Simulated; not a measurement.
# B2Se2Hf2, PBE: a self-consistent calculation at fixed positions

Program: an electronic-structure code (development build), plane waves with its own PAW datasets. The cell is a known structure type with other elements put in, at an estimated volume. It was generated, and needn't be a real material.

## Input

Lengths are in Å, energies in eV and positions fractional. Keys for the starting density, mixing and convergence are left out.

```yaml
crystal:
  lattice:
    - [3.422997, 0.0, 0.0]
    - [0.0, 3.422997, 0.0]
    - [0.0, 0.0, 7.779539]
  atoms:
    - { symbol: B, position: [0.0, 0.0, 0.0] }
    - { symbol: B, position: [0.5, 0.5, 0.0] }
    - { symbol: Se, position: [0.0, 0.5, 0.615] }
    - { symbol: Se, position: [0.5, 0.0, 0.385] }
    - { symbol: Hf, position: [0.0, 0.5, 0.269] }
    - { symbol: Hf, position: [0.5, 0.0, 0.731] }
kpoints:
  mp_grid: { grid: [5, 5, 3], shift: [0.5, 0.5, 0.5] }
magnetization:
  spin_polarized: false
scf:
  occupations: { method: fermi_dirac }
  lower_state_search: "off"
hamiltonian:
  pseudopotentials: { kind: paw }
  xc: pbe
basis:
  ecutwfc: 420
```

## Result

- Free energy: -42693.6581 eV per cell, -7115.6097 eV per atom (its zero depends on the PAW datasets)
- Energy extrapolated to zero smearing: -42693.6202 eV per cell
- Valence electrons: 90
- k-points at the start of the run: 12
- Spin: not polarised

Electrons near each atom are the smooth valence density's integral over a sphere (radii in Å: B 1.15, Se 1.40, Hf 1.40). The spheres may overlap, only waves up to 11 Å⁻¹ are summed, and the values aren't ionic charges.

| Atom | Electrons |
|---|---|
| B 1 | 2.35 |
| B 2 | 2.35 |
| Se 3 | 15.54 |
| Se 4 | 15.54 |
| Hf 5 | 24.25 |
| Hf 6 | 24.25 |

Long-wave Fourier components of the smooth valence density, as its integral over the cell times exp(-iG·r), in electrons:

| h k l | d, Å | Re | Im |
|---|---|---|---|
| 0 0 1 | 7.779 | -22.8 | 0.00 |
| 0 0 2 | 3.890 | -32.2 | 0.00 |
| 0 1 1 | 3.133 | 0.00 | 20.7 |
| 0 1 -1 | 3.133 | 0.00 | -20.7 |
| 1 0 1 | 3.133 | 0.00 | -20.7 |
| 1 0 -1 | 3.133 | 0.00 | 20.7 |
| 0 0 3 | 2.593 | 23.8 | 0.00 |
| 0 1 2 | 2.570 | 0.00 | 12.0 |
| 0 1 -2 | 2.570 | 0.00 | -12.0 |
| 1 0 2 | 2.570 | 0.00 | -12.0 |
| 1 0 -2 | 2.570 | 0.00 | 12.0 |
| 1 1 0 | 2.420 | -46.4 | 0.00 |
| 1 -1 0 | 2.420 | -46.4 | 0.00 |
| 1 1 1 | 2.311 | 18.3 | 0.00 |

This state isn't known to be the ground state.
